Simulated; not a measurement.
# GdPd2Al3, r2SCAN: a self-consistent calculation at fixed positions

Program: an electronic-structure code (development build), plane waves with its own PAW datasets. The cell is a slab in vacuum. It was generated, and needn't be a real material.

## Input

Lengths are in Å, energies in eV and positions fractional. Keys for the starting density, mixing and convergence are left out.

```yaml
crystal:
  lattice:
    - [5.434796, 0.0, 0.0]
    - [2.842904, 6.31015, 0.0]
    - [0.0, 0.0, 15.265653]
  atoms:
    - { symbol: Gd, position: [0.954989, 0.068732, 0.033379] }
    - { symbol: Pd, position: [0.560666, 0.856245, 0.102152] }
    - { symbol: Pd, position: [0.174828, 0.710579, 0.163961] }
    - { symbol: Al, position: [0.949825, 0.570232, 0.030861] }
    - { symbol: Al, position: [0.462417, 0.587047, 0.036032] }
    - { symbol: Al, position: [0.341176, 0.280329, 0.137413] }
kpoints:
  mp_grid: { grid: [4, 3, 1], shift: [0.0, 0.5, 0.0] }
magnetization:
  spin_polarized: false
scf:
  occupations: { method: fermi_dirac }
  lower_state_search: standard
hamiltonian:
  pseudopotentials: { kind: paw }
  xc: r2scan
basis:
  ecutwfc: 500
```

## Result

- Free energy: -24929.4044 eV per cell, -4154.9007 eV per atom (its zero depends on the PAW datasets)
- Energy extrapolated to zero smearing: -24929.3216 eV per cell
- Valence electrons: 63
- k-points at the start of the run: 7
- Spin: not polarised

Electrons near each atom are the smooth valence density's integral over a sphere (radii in Å: Gd 1.40, Pd 1.40, Al 1.40). The spheres may overlap, only waves up to 11 Å⁻¹ are summed, and the values aren't ionic charges.

| Atom | Electrons |
|---|---|
| Gd 1 | 15.74 |
| Pd 2 | 17.35 |
| Pd 3 | 17.24 |
| Al 4 | 2.01 |
| Al 5 | 2.19 |
| Al 6 | 1.78 |

Long-wave Fourier components of the smooth valence density, as its integral over the cell times exp(-iG·r), in electrons:

| h k l | d, Å | Re | Im |
|---|---|---|---|
| 0 0 1 | 15.266 | 47.7 | -32.8 |
| 0 0 2 | 7.633 | 15.6 | -41.8 |
| 0 1 0 | 6.310 | 15.9 | 22.1 |
| 0 1 1 | 5.832 | 33.9 | 8.02 |
| 0 1 -1 | 5.832 | -2.81 | 17.0 |
| 0 0 3 | 5.089 | -7.64 | -26.9 |
| 1 1 0 | 5.027 | 10.9 | 1.10 |
| 1 0 0 | 4.955 | 5.29 | -5.12 |
| 0 1 2 | 4.863 | 34.6 | -16.8 |
| 0 1 -2 | 4.863 | -7.50 | 2.31 |
| 1 1 1 | 4.775 | 12.2 | -6.50 |
| 1 1 -1 | 4.775 | 3.75 | 1.49 |
| 1 0 1 | 4.713 | -3.40 | 1.00 |
| 1 0 -1 | 4.713 | 12.8 | 0.28 |

This state isn't known to be the ground state.
